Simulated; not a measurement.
# Cs3AlF6, PBE: a self-consistent calculation at fixed positions

Program: an electronic-structure code (development build), plane waves with its own PAW datasets. The cell matches entry 7713195 of the Crystallography Open Database, at 1.020 times its volume per atom.

## Input

Lengths are in Å, energies in eV and positions fractional. Keys for the starting density, mixing and convergence are left out.

```yaml
crystal:
  lattice:
    - [0.0, 4.69276, 4.69276]
    - [4.69276, 0.0, 4.69276]
    - [4.69276, 4.69276, 0.0]
  atoms:
    - { symbol: Cs, position: [0.75, 0.75, 0.75] }
    - { symbol: Cs, position: [0.25, 0.25, 0.25] }
    - { symbol: Cs, position: [0.0, 0.0, 0.0] }
    - { symbol: Al, position: [0.5, 0.5, 0.5] }
    - { symbol: F, position: [0.3067, 0.6933, 0.6933] }
    - { symbol: F, position: [0.6933, 0.3067, 0.6933] }
    - { symbol: F, position: [0.6933, 0.3067, 0.3067] }
    - { symbol: F, position: [0.3067, 0.6933, 0.3067] }
    - { symbol: F, position: [0.6933, 0.6933, 0.3067] }
    - { symbol: F, position: [0.3067, 0.3067, 0.6933] }
kpoints:
  mp_grid: { grid: [4, 4, 4], shift: [0.0, 0.0, 0.0] }
magnetization:
  spin_polarized: false
scf:
  occupations: { method: fermi_dirac }
  lower_state_search: "off"
hamiltonian:
  pseudopotentials: { kind: paw }
  xc: pbe
basis:
  ecutwfc: 420
```

## Result

- Free energy: -22414.5307 eV per cell, -2241.4531 eV per atom (its zero depends on the PAW datasets)
- Energy extrapolated to zero smearing: -22414.5307 eV per cell
- Valence electrons: 72
- k-points at the start of the run: 8
- Spin: not polarised

Electrons near each atom are the smooth valence density's integral over a sphere (radii in Å: Cs 1.40, Al 1.40, F 0.96). The spheres may overlap, only waves up to 11 Å⁻¹ are summed, and the values aren't ionic charges.

| Atom | Electrons |
|---|---|
| Cs 1 | 6.68 |
| Cs 2 | 6.68 |
| Cs 3 | 6.73 |
| Al 4 | 4.64 |
| F 5 | 6.75 |
| F 6 | 6.75 |
| F 7 | 6.75 |
| F 8 | 6.75 |
| F 9 | 6.75 |
| F 10 | 6.75 |

Long-wave Fourier components of the smooth valence density, as its integral over the cell times exp(-iG·r), in electrons:

| h k l | d, Å | Re | Im |
|---|---|---|---|
| 0 0 1 | 5.419 | -9.33 | 0.00 |
| 0 1 0 | 5.419 | -9.33 | 0.00 |
| 1 0 0 | 5.419 | -9.33 | 0.00 |
| 1 1 1 | 5.419 | -9.33 | 0.00 |
| 0 1 1 | 4.693 | 12.0 | 0.00 |
| 1 0 1 | 4.693 | 12.0 | 0.00 |
| 1 1 0 | 4.693 | 12.0 | 0.00 |
| 0 1 -1 | 3.318 | 5.40 | 0.00 |
| 1 0 -1 | 3.318 | 5.40 | 0.00 |
| 1 1 2 | 3.318 | 5.40 | 0.00 |
| 1 2 1 | 3.318 | 5.40 | 0.00 |
| 1 -1 0 | 3.318 | 5.40 | 0.00 |
| 2 1 1 | 3.318 | 5.40 | 0.00 |
| 0 1 2 | 2.830 | 4.31 | 0.00 |

This state isn't known to be the ground state.
